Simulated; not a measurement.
# Zr4Cu2S8, a composed functional +U: a self-consistent calculation at fixed positions

Program: an electronic-structure code (development build), plane waves with its own PAW datasets. The cell is strained, with displaced atoms. It was generated, and needn't be a real material.

## Input

Lengths are in Å, energies in eV and positions fractional. Keys for the starting density, mixing and convergence are left out.

```yaml
crystal:
  lattice:
    - [-0.11244, 5.224626, 5.230516]
    - [4.963094, -0.121424, 5.2395]
    - [4.932636, 5.203153, -0.090966]
  atoms:
    - { symbol: Zr, position: [0.640317, 0.617007, 0.625508] }
    - { symbol: Zr, position: [0.082047, 0.690755, 0.603866] }
    - { symbol: Zr, position: [0.634179, 0.609646, 0.143787] }
    - { symbol: Zr, position: [0.620529, 0.182739, 0.623502] }
    - { symbol: Cu, position: [0.970895, 0.019171, 0.013457] }
    - { symbol: Cu, position: [0.268875, 0.256037, 0.225338] }
    - { symbol: S, position: [0.343397, 0.375644, 0.420547] }
    - { symbol: S, position: [0.349797, 0.842292, 0.887183] }
    - { symbol: S, position: [0.342009, 0.439458, 0.834034] }
    - { symbol: S, position: [0.890004, 0.349278, 0.860333] }
    - { symbol: S, position: [0.884011, 0.319724, 0.402124] }
    - { symbol: S, position: [0.877944, 0.858403, 0.869507] }
    - { symbol: S, position: [0.368923, 0.8634, 0.387559] }
    - { symbol: S, position: [0.872216, 0.877431, 0.38348] }
kpoints:
  mp_grid: { grid: [3, 3, 3], shift: [0.0, 0.0, 0.0] }
magnetization:
  spin_polarized: false
scf:
  occupations: { method: fermi_dirac }
  lower_state_search: "off"
hamiltonian:
  pseudopotentials: { kind: paw }
  xc: { exchange: b88, correlation: pbe }
  hubbard:
    projectors: all-electron-ortho-atomic
    sites: [{ species: Cu, l: d, u_eff: 5.96 }]
basis:
  ecutwfc: 420
```

## Result

- Free energy: -37317.5675 eV per cell, -2665.5405 eV per atom (its zero depends on the PAW datasets)
- Energy extrapolated to zero smearing: -37317.4655 eV per cell
- Valence electrons: 134
- k-points at the start of the run: 14
- Spin: not polarised

Electrons near each atom are the smooth valence density's integral over a sphere (radii in Å: Zr 1.40, Cu 1.40, S 1.32). The spheres may overlap, only waves up to 11 Å⁻¹ are summed, and the values aren't ionic charges.

| Atom | Electrons |
|---|---|
| Zr 1 | 10.11 |
| Zr 2 | 10.50 |
| Zr 3 | 9.92 |
| Zr 4 | 10.34 |
| Cu 5 | 19.07 |
| Cu 6 | 18.57 |
| S 7 | 5.45 |
| S 8 | 5.35 |
| S 9 | 5.57 |
| S 10 | 5.59 |
| S 11 | 5.67 |
| S 12 | 5.67 |
| S 13 | 5.52 |
| S 14 | 5.64 |

Eigenvalues of the Hubbard occupation matrices (for one spin):

- Cu 5 3d: 0.97 0.98 0.98 0.99 0.99
- Cu 6 3d: 0.98 0.98 0.99 0.99 0.99

Long-wave Fourier components of the smooth valence density, as its integral over the cell times exp(-iG·r), in electrons:

| h k l | d, Å | Re | Im |
|---|---|---|---|
| 0 1 0 | 6.043 | 2.06 | -5.52 |
| 1 0 0 | 6.035 | 6.72 | -0.25 |
| 0 0 1 | 5.994 | 1.78 | -3.73 |
| 1 1 1 | 5.858 | 1.76 | 6.36 |
| 1 1 0 | 5.279 | 7.93 | 3.53 |
| 1 0 1 | 5.272 | -0.85 | 0.83 |
| 0 1 1 | 5.002 | 0.40 | -5.86 |
| 0 1 -1 | 3.767 | 31.1 | -0.56 |
| 2 1 1 | 3.695 | 31.3 | -4.57 |
| 1 -1 0 | 3.681 | 32.4 | -1.15 |
| 1 0 -1 | 3.661 | 30.1 | -2.23 |
| 1 2 1 | 3.602 | 31.5 | -1.26 |
| 1 1 2 | 3.579 | 31.1 | 2.39 |
| 1 -1 1 | 3.201 | 25.4 | -14.3 |

This state isn't known to be the ground state.
